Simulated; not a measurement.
# Ce2, PBE with spin-orbit coupling: a self-consistent calculation at fixed positions

Program: an electronic-structure code (development build), plane waves with its own PAW datasets. The cell is strained, with displaced atoms. It was generated, and needn't be a real material.

## Input

Lengths are in Å, energies in eV and positions fractional. Keys for the starting density, mixing and convergence are left out.

```yaml
crystal:
  lattice:
    - [1.56633542, 3.03965263, 0.02854064]
    - [1.50381357, -3.00744977, 0.00373008]
    - [-0.05471629, -0.02166743, -5.28293281]
  atoms:
    - { symbol: Ce, position: [0.11565956, 0.89553309, 0.74582507] }
    - { symbol: Ce, position: [0.92145966, 0.09225256, 0.23677357] }
kpoints:
  mp_grid: { grid: [6, 7, 4], shift: [0.0, 0.0, 0.5] }
magnetization:
  noncollinear: true
  spin_orbit: true
scf:
  occupations: { method: fermi_dirac }
hamiltonian:
  pseudopotentials: { kind: paw_fr }
  xc: pbe
basis:
  ecutwfc: 420
```

## Result

- Free energy: -13162.9680 eV per cell, -6581.4840 eV per atom (its zero depends on the PAW datasets)
- Energy extrapolated to zero smearing: -13162.8715 eV per cell
- Valence electrons: 24
- k-points at the start of the run: 84
- Spin: spinor wavefunctions, with every site's spin moment under 0.01 μB

Electrons near each atom are the smooth valence density's integral over a sphere (radii in Å: Ce 1.40). The spheres may overlap, only waves up to 11 Å⁻¹ are summed, and the values aren't ionic charges.

| Atom | Electrons |
|---|---|
| Ce 1 | 9.75 |
| Ce 2 | 9.75 |

Long-wave Fourier components of the smooth valence density, as its integral over the cell times exp(-iG·r), in electrons:

| h k l | d, Å | Re | Im |
|---|---|---|---|
| 0 0 1 | 5.282 | 0.50 | 0.03 |
| 1 -1 0 | 3.023 | 3.12 | -0.49 |
| 1 0 0 | 2.760 | 6.37 | -0.75 |
| 0 1 0 | 2.714 | 6.16 | 0.24 |
| 0 0 2 | 2.641 | -6.94 | -0.76 |
| 1 -1 -1 | 2.633 | -6.33 | 1.35 |
| 1 -1 1 | 2.615 | 6.48 | -0.65 |
| 1 0 -1 | 2.469 | -3.21 | 0.56 |
| 0 1 -1 | 2.429 | 3.45 | -0.06 |
| 1 0 1 | 2.424 | 3.39 | -0.21 |
| 0 1 1 | 2.400 | -3.05 | -0.28 |
| 1 -1 -2 | 1.997 | -1.05 | 0.28 |
| 1 -1 2 | 1.981 | -0.75 | 0.03 |
| 1 0 -2 | 1.930 | -2.02 | 0.46 |

This state isn't known to be the ground state. An open f shell has many self-consistent states, and a run often ends in a higher one.
